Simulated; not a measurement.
# Se6Nd, PBE: a self-consistent calculation at fixed positions

Program: an electronic-structure code (development build), plane waves with its own PAW datasets. The system is an isolated atom, molecule or cluster in a periodic box.

## Input

Lengths are in Å, energies in eV and positions fractional. Keys for the starting density, mixing and convergence are left out.

```yaml
crystal:
  lattice:
    - [14.776144, 0.0, 0.0]
    - [0.0, 14.776144, 0.0]
    - [0.0, 0.0, 14.776144]
  atoms:
    - { symbol: Se, position: [0.358572495, 0.418346889, 0.39599974] }
    - { symbol: Se, position: [0.641427505, 0.418346889, 0.39599974] }
    - { symbol: Se, position: [0.5, 0.336693777, 0.60400026] }
    - { symbol: Se, position: [0.5, 0.663306223, 0.39599974] }
    - { symbol: Nd, position: [0.5, 0.5, 0.5] }
    - { symbol: Se, position: [0.358572495, 0.581653111, 0.60400026] }
    - { symbol: Se, position: [0.641427505, 0.581653111, 0.60400026] }
kpoints:
  mp_grid: { grid: [1, 1, 1], shift: [0.0, 0.0, 0.0] }
magnetization:
  spin_polarized: false
scf:
  occupations: { method: fermi_dirac, width: 0.0439 }
  lower_state_search: "off"
hamiltonian:
  pseudopotentials: { kind: paw }
  xc: pbe
basis:
  ecutwfc: 420
```

## Result

- Free energy: -40139.3205 eV per cell, -5734.1886 eV per atom (its zero depends on the PAW datasets)
- Energy extrapolated to zero smearing: -40139.3088 eV per cell
- Valence electrons: 110
- k-points at the start of the run: 1
- Spin: not polarised

Electrons near each atom are the smooth valence density's integral over a sphere (radii in Å: Se 1.40, Nd 1.40). The spheres may overlap, only waves up to 11 Å⁻¹ are summed, and the values aren't ionic charges.

| Atom | Electrons |
|---|---|
| Se 1 | 14.60 |
| Se 2 | 14.60 |
| Se 3 | 14.60 |
| Se 4 | 14.60 |
| Nd 5 | 11.49 |
| Se 6 | 14.60 |
| Se 7 | 14.60 |

Long-wave Fourier components of the smooth valence density, as its integral over the cell times exp(-iG·r), in electrons:

| h k l | d, Å | Re | Im |
|---|---|---|---|
| 0 0 1 | 14.776 | -88.2 | 0.00 |
| 0 1 0 | 14.776 | -84.4 | 0.00 |
| 1 0 0 | 14.776 | -84.4 | 0.00 |
| 0 1 1 | 10.448 | 65.8 | 0.00 |
| 0 1 -1 | 10.448 | 70.5 | 0.00 |
| 1 0 1 | 10.448 | 68.2 | 0.00 |
| 1 0 -1 | 10.448 | 68.2 | 0.00 |
| 1 1 0 | 10.448 | 62.7 | 0.00 |
| 1 -1 0 | 10.448 | 62.7 | 0.00 |
| 1 1 1 | 8.531 | -55.5 | 0.00 |
| 1 1 -1 | 8.531 | -46.8 | 0.00 |
| 1 -1 1 | 8.531 | -46.8 | 0.00 |
| 1 -1 -1 | 8.531 | -55.5 | 0.00 |
| 0 0 2 | 7.388 | 35.2 | 0.00 |

This state isn't known to be the ground state.
